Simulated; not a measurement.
# S6Tl2As2Sn, r2SCAN: a self-consistent calculation at fixed positions

Program: an electronic-structure code (development build), plane waves with its own PAW datasets. The cell is a crystal's, with a point defect. It was generated, and needn't be a real material.

## Input

Lengths are in Å, energies in eV and positions fractional. Keys for the starting density, mixing and convergence are left out.

```yaml
crystal:
  lattice:
    - [6.521424, -0.016133, 0.064276]
    - [-3.274683, 5.812735, -0.086954]
    - [0.068933, -0.067883, 7.191924]
  atoms:
    - { symbol: S, position: [0.983976, 0.965912, 0.999394] }
    - { symbol: Tl, position: [0.317049, 0.637787, 0.415155] }
    - { symbol: Tl, position: [0.651077, 0.31927, 0.623993] }
    - { symbol: As, position: [0.326644, 0.663125, 0.884928] }
    - { symbol: As, position: [0.660305, 0.347807, 0.057127] }
    - { symbol: S, position: [0.185429, 0.337046, 0.748182] }
    - { symbol: Sn, position: [0.647237, 0.850814, 0.776421] }
    - { symbol: S, position: [0.188237, 0.80587, 0.733867] }
    - { symbol: S, position: [0.772021, 0.649258, 0.187779] }
    - { symbol: S, position: [0.353623, 0.158605, 0.191888] }
    - { symbol: S, position: [0.869153, 0.212723, 0.21867] }
kpoints:
  mp_grid: { grid: [3, 3, 3], shift: [0.0, 0.0, 0.0] }
magnetization:
  spin_polarized: false
scf:
  occupations: { method: fermi_dirac }
  lower_state_search: "off"
hamiltonian:
  pseudopotentials: { kind: paw }
  xc: r2scan
basis:
  ecutwfc: 500
```

## Result

- Free energy: -44113.1499 eV per cell, -4010.2864 eV per atom (its zero depends on the PAW datasets)
- Energy extrapolated to zero smearing: -44113.0967 eV per cell
- Valence electrons: 106
- k-points at the start of the run: 14
- Spin: not polarised

Electrons near each atom are the smooth valence density's integral over a sphere (radii in Å: S 1.32, Tl 1.40, As 1.40, Sn 1.40). The spheres may overlap, only waves up to 11 Å⁻¹ are summed, and the values aren't ionic charges.

| Atom | Electrons |
|---|---|
| S 1 | 5.16 |
| Tl 2 | 11.17 |
| Tl 3 | 11.17 |
| As 4 | 15.42 |
| As 5 | 14.85 |
| S 6 | 5.37 |
| Sn 7 | 12.81 |
| S 8 | 5.61 |
| S 9 | 5.56 |
| S 10 | 5.52 |
| S 11 | 5.18 |

Long-wave Fourier components of the smooth valence density, as the integral over the cell of the density times exp(-iG·r), in electrons:

| h k l | d, Å | Re | Im |
|---|---|---|---|
| 0 0 1 | 7.190 | 16.7 | 14.3 |
| 0 1 0 | 5.804 | -14.2 | 4.85 |
| 1 -1 0 | 5.696 | -12.0 | 7.03 |
| 1 0 0 | 5.674 | -21.2 | 3.73 |
| 0 1 -1 | 4.558 | 15.4 | -3.71 |
| 1 -1 1 | 4.523 | -10.5 | -7.73 |
| 0 1 1 | 4.475 | -11.9 | 2.75 |
| 1 0 1 | 4.471 | 3.46 | -0.75 |
| 1 0 -1 | 4.438 | -4.28 | 13.8 |
| 1 -1 -1 | 4.409 | 17.7 | -1.42 |
| 0 0 2 | 3.595 | -6.54 | -0.92 |
| 1 -2 0 | 3.334 | 38.6 | 1.18 |
| 1 1 0 | 3.321 | 26.9 | 2.37 |
| 2 -1 0 | 3.260 | 27.2 | 4.21 |

This state isn't known to be the ground state.
